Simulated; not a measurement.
# Li4H3Rh, r2SCAN +U: a self-consistent calculation at fixed positions

Program: an electronic-structure code (development build), plane waves with its own PAW datasets. The cell is a crystal's, with a point defect. It was generated, and needn't be a real material.

## Input

Lengths are in Å, energies in eV and positions fractional. Keys for the starting density, mixing and convergence are left out.

```yaml
crystal:
  lattice:
    - [-0.018767, 0.083024, 4.063108]
    - [3.202385, -3.142619, 1.953126]
    - [3.22081, 3.142277, -1.982046]
  atoms:
    - { symbol: Li, position: [0.246466, 0.200643, 0.577458] }
    - { symbol: Li, position: [0.344432, 0.385806, 0.166423] }
    - { symbol: Li, position: [0.788646, 0.768675, 0.400726] }
    - { symbol: Li, position: [0.605413, 0.601463, 0.831082] }
    - { symbol: H, position: [0.274544, 0.761916, 0.351913] }
    - { symbol: H, position: [0.045073, 0.65447, 0.738011] }
    - { symbol: H, position: [0.944685, 0.372418, 0.21868] }
    - { symbol: Rh, position: [0.016703, 0.017378, 0.005447] }
kpoints:
  mp_grid: { grid: [5, 4, 4], shift: [0.5, 0.5, 0.5] }
magnetization:
  spin_polarized: false
scf:
  occupations: { method: fermi_dirac }
  lower_state_search: "off"
hamiltonian:
  pseudopotentials: { kind: paw }
  xc: r2scan
  hubbard:
    projectors: all-electron-ortho-atomic
    sites: [{ species: Rh, l: d, u_eff: 0.92 }]
basis:
  ecutwfc: 500
```

## Result

- Free energy: -7285.1675 eV per cell, -910.6459 eV per atom (its zero depends on the PAW datasets)
- Energy extrapolated to zero smearing: -7285.1481 eV per cell
- Valence electrons: 32
- k-points at the start of the run: 40
- Spin: not polarised

Electrons near each atom are the smooth valence density's integral over a sphere (radii in Å: Li 1.40, H 0.66, Rh 1.40). The spheres may overlap, only waves up to 11 Å⁻¹ are summed, and the values aren't ionic charges.

| Atom | Electrons |
|---|---|
| Li 1 | 2.77 |
| Li 2 | 2.93 |
| Li 3 | 2.95 |
| Li 4 | 2.75 |
| H 5 | 0.65 |
| H 6 | 0.66 |
| H 7 | 0.68 |
| Rh 8 | 16.18 |

Eigenvalues of the Hubbard occupation matrices (for one spin):

- Rh 8 4d: 0.66 0.88 0.95 0.95 0.96

Long-wave Fourier components of the smooth valence density, as its integral over the cell times exp(-iG·r), in electrons:

| h k l | d, Å | Re | Im |
|---|---|---|---|
| 0 0 1 | 4.521 | 11.8 | -1.36 |
| 0 1 0 | 4.520 | 10.2 | -0.65 |
| 1 0 0 | 3.488 | 11.2 | -2.46 |
| 1 0 -1 | 3.446 | 11.0 | 0.15 |
| 1 1 0 | 3.418 | 8.37 | -2.57 |
| 1 1 -1 | 3.362 | 11.8 | -2.53 |
| 0 1 1 | 3.212 | 8.38 | -2.22 |
| 0 1 -1 | 3.182 | 9.54 | -1.60 |
| 1 -1 0 | 2.379 | 13.2 | -0.27 |
| 1 -1 -1 | 2.372 | 6.38 | 0.83 |
| 1 0 1 | 2.370 | 6.39 | -1.28 |
| 1 1 1 | 2.353 | 12.5 | -1.71 |
| 1 0 -2 | 2.331 | 12.7 | -0.07 |
| 1 2 0 | 2.313 | 7.38 | -1.73 |

This state isn't known to be the ground state.
